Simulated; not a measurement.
# LaO6B2Sn, a composed functional: a self-consistent calculation at fixed positions

Program: an electronic-structure code (development build), plane waves with its own PAW datasets. The cell is a known structure type with other elements put in, then strained and with its atoms displaced. It was generated, and needn't be a real material.

## Input

Lengths are in Å, energies in eV and positions fractional. Keys for the starting density, mixing and convergence are left out.

```yaml
crystal:
  lattice:
    - [2.429092, 4.21872, -0.031714]
    - [-2.418829, 4.212795, 0.013264]
    - [-2.473129, 1.390236, 5.497694]
  atoms:
    - { symbol: La, position: [0.976662, 0.015888, 0.996851] }
    - { symbol: O, position: [0.473228, 0.207133, 0.748286] }
    - { symbol: O, position: [0.330271, 0.752043, 0.742754] }
    - { symbol: O, position: [0.931021, 0.603976, 0.707703] }
    - { symbol: O, position: [0.563964, 0.785101, 0.267381] }
    - { symbol: O, position: [0.66449, 0.284777, 0.242337] }
    - { symbol: O, position: [0.058635, 0.405527, 0.263006] }
    - { symbol: B, position: [0.242862, 0.499386, 0.767062] }
    - { symbol: B, position: [0.717569, 0.529113, 0.203465] }
    - { symbol: Sn, position: [0.51148, 0.016075, 0.511183] }
kpoints:
  mp_grid: { grid: [5, 5, 4], shift: [0.0, 0.0, 0.0] }
magnetization:
  spin_polarized: false
scf:
  occupations: { method: fermi_dirac }
  lower_state_search: "off"
hamiltonian:
  pseudopotentials: { kind: paw }
  xc: { exchange: { b88: 0.15, rpw86: 0.85 }, correlation: pbe }
basis:
  ecutwfc: 420
```

## Result

- Free energy: -16127.8451 eV per cell, -1612.7845 eV per atom (its zero depends on the PAW datasets)
- Energy extrapolated to zero smearing: -16127.8171 eV per cell
- Valence electrons: 67
- k-points at the start of the run: 51
- Spin: not polarised

Electrons near each atom are the smooth valence density's integral over a sphere (radii in Å: La 1.40, O 0.95, B 1.15, Sn 1.40). The spheres may overlap, only waves up to 11 Å⁻¹ are summed, and the values aren't ionic charges.

| Atom | Electrons |
|---|---|
| La 1 | 8.17 |
| O 2 | 6.00 |
| O 3 | 5.88 |
| O 4 | 6.04 |
| O 5 | 5.96 |
| O 6 | 6.04 |
| O 7 | 5.88 |
| B 8 | 5.46 |
| B 9 | 5.98 |
| Sn 10 | 12.94 |

Long-wave Fourier components of the smooth valence density, as its integral over the cell times exp(-iG·r), in electrons:

| h k l | d, Å | Re | Im |
|---|---|---|---|
| 0 0 1 | 5.478 | -5.30 | 0.76 |
| 1 1 0 | 4.088 | -9.80 | 1.43 |
| 0 1 1 | 4.081 | -9.10 | 1.42 |
| 1 0 0 | 4.057 | -9.77 | 2.93 |
| 1 0 -1 | 3.772 | 2.95 | 0.86 |
| 1 1 1 | 3.744 | 6.80 | -1.28 |
| 0 1 0 | 3.717 | 4.81 | -0.80 |
| 0 1 2 | 2.957 | 20.1 | -0.40 |
| 1 1 -1 | 2.949 | 22.0 | -0.99 |
| 1 0 1 | 2.913 | 19.6 | -0.58 |
| 0 0 2 | 2.739 | -15.9 | -2.73 |
| 1 0 -2 | 2.613 | -0.47 | 0.64 |
| 1 1 2 | 2.587 | 1.05 | 2.95 |
| 0 1 -1 | 2.571 | 1.27 | -2.65 |

This state isn't known to be the ground state.
